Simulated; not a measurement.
# K2, r2SCAN: a self-consistent calculation at fixed positions

Program: an electronic-structure code (development build), plane waves with its own PAW datasets. The cell is a known structure type with other elements put in, at an estimated volume. It was generated, and needn't be a real material.

## Input

Lengths are in Å, energies in eV and positions fractional. Keys for the starting density, mixing and convergence are left out.

```yaml
crystal:
  lattice:
    - [2.034753, 3.524291, 0.0]
    - [-2.034753, 3.524291, 0.0]
    - [0.0, 0.0, 6.38996]
  atoms:
    - { symbol: K, position: [0.33333, 0.33334, 0.25] }
    - { symbol: K, position: [0.66666, 0.66667, 0.75] }
kpoints:
  mp_grid: { grid: [5, 5, 3], shift: [0.0, 0.0, 0.5] }
magnetization:
  spin_polarized: false
scf:
  occupations: { method: fermi_dirac }
  lower_state_search: "off"
hamiltonian:
  pseudopotentials: { kind: paw }
  xc: r2scan
basis:
  ecutwfc: 500
```

## Result

- Free energy: -3084.4022 eV per cell, -1542.2011 eV per atom (its zero depends on the PAW datasets)
- Energy extrapolated to zero smearing: -3084.3820 eV per cell
- Valence electrons: 18
- k-points at the start of the run: 10
- Spin: not polarised

Electrons near each atom are the smooth valence density's integral over a sphere (radii in Å: K 1.40). The spheres may overlap, only waves up to 11 Å⁻¹ are summed, and the values aren't ionic charges.

| Atom | Electrons |
|---|---|
| K 1 | 7.85 |
| K 2 | 7.85 |

Long-wave Fourier components of the smooth valence density, as its integral over the cell times exp(-iG·r), in electrons:

| h k l | d, Å | Re | Im |
|---|---|---|---|
| 0 1 0 | 3.524 | -5.62 | 0.00 |
| 1 0 0 | 3.524 | -5.62 | 0.00 |
| 1 1 0 | 3.524 | -5.62 | 0.00 |
| 0 0 2 | 3.195 | -10.5 | 0.00 |
| 0 1 1 | 3.086 | -8.91 | 0.00 |
| 0 1 -1 | 3.086 | 8.91 | 0.00 |
| 1 0 1 | 3.086 | -8.91 | 0.00 |
| 1 0 -1 | 3.086 | 8.91 | 0.00 |
| 1 1 1 | 3.086 | 8.91 | 0.00 |
| 1 1 -1 | 3.086 | -8.91 | 0.00 |
| 0 1 2 | 2.367 | 3.89 | 0.00 |
| 0 1 -2 | 2.367 | 3.89 | 0.00 |
| 1 0 2 | 2.367 | 3.89 | 0.00 |
| 1 0 -2 | 2.367 | 3.89 | 0.00 |

This state isn't known to be the ground state.
